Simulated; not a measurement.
# Ir4Sb4S4, PBE: a self-consistent calculation at fixed positions

Program: an electronic-structure code (development build), plane waves with its own PAW datasets. The cell is strained, with displaced atoms. It was generated, and needn't be a real material.

## Input

Lengths are in Å, energies in eV and positions fractional. Keys for the starting density, mixing and convergence are left out.

```yaml
crystal:
  lattice:
    - [6.074783, 0.028331, 0.008035]
    - [0.028331, 6.057033, 0.061422]
    - [0.008035, 0.061422, 6.049449]
  atoms:
    - { symbol: Ir, position: [0.020084, 0.242855, 0.980468] }
    - { symbol: Ir, position: [0.012371, 0.713941, 0.507412] }
    - { symbol: Ir, position: [0.494721, 0.243056, 0.453539] }
    - { symbol: Ir, position: [0.54361, 0.769059, 0.021612] }
    - { symbol: Sb, position: [0.334767, 0.634449, 0.39322] }
    - { symbol: Sb, position: [0.601826, 0.302484, 0.9139] }
    - { symbol: Sb, position: [0.11725, 0.630838, 0.868964] }
    - { symbol: Sb, position: [0.897325, 0.335081, 0.332937] }
    - { symbol: S, position: [0.627273, 0.872057, 0.591202] }
    - { symbol: S, position: [0.371397, 0.117391, 0.12836] }
    - { symbol: S, position: [0.852939, 0.868017, 0.134314] }
    - { symbol: S, position: [0.126545, 0.121438, 0.688249] }
kpoints:
  mp_grid: { grid: [3, 3, 3], shift: [0.5, 0.5, 0.0] }
magnetization:
  spin_polarized: false
scf:
  occupations: { method: fermi_dirac }
  lower_state_search: "off"
hamiltonian:
  pseudopotentials: { kind: paw }
  xc: pbe
basis:
  ecutwfc: 420
```

## Result

- Free energy: -77284.2056 eV per cell, -6440.3505 eV per atom (its zero depends on the PAW datasets)
- Energy extrapolated to zero smearing: -77284.1753 eV per cell
- Valence electrons: 152
- k-points at the start of the run: 14
- Spin: not polarised

Electrons near each atom are the smooth valence density's integral over a sphere (radii in Å: Ir 1.40, Sb 1.40, S 1.32). The spheres may overlap, only waves up to 11 Å⁻¹ are summed, and the values aren't ionic charges.

| Atom | Electrons |
|---|---|
| Ir 1 | 16.77 |
| Ir 2 | 16.62 |
| Ir 3 | 16.13 |
| Ir 4 | 16.18 |
| Sb 5 | 13.77 |
| Sb 6 | 13.33 |
| Sb 7 | 13.44 |
| Sb 8 | 13.40 |
| S 9 | 5.33 |
| S 10 | 5.84 |
| S 11 | 5.68 |
| S 12 | 5.73 |

Long-wave Fourier components of the smooth valence density, as its integral over the cell times exp(-iG·r), in electrons:

| h k l | d, Å | Re | Im |
|---|---|---|---|
| 1 0 0 | 6.075 | 2.90 | -3.38 |
| 0 1 0 | 6.056 | -14.5 | -4.11 |
| 0 0 1 | 6.048 | 4.23 | -6.78 |
| 0 1 1 | 4.324 | 1.83 | -5.07 |
| 1 1 0 | 4.309 | 3.89 | 9.00 |
| 1 0 1 | 4.292 | 2.72 | 13.0 |
| 1 0 -1 | 4.281 | -5.07 | 0.77 |
| 1 -1 0 | 4.269 | -20.3 | 3.85 |
| 0 1 -1 | 4.237 | 8.62 | -8.50 |
| 1 1 1 | 3.537 | -13.6 | -27.1 |
| 1 -1 -1 | 3.509 | -2.66 | 19.9 |
| 1 1 -1 | 3.483 | 5.69 | -24.4 |
| 1 -1 1 | 3.467 | 13.9 | 22.8 |
| 2 0 0 | 3.037 | 39.2 | -10.0 |

This state isn't known to be the ground state.
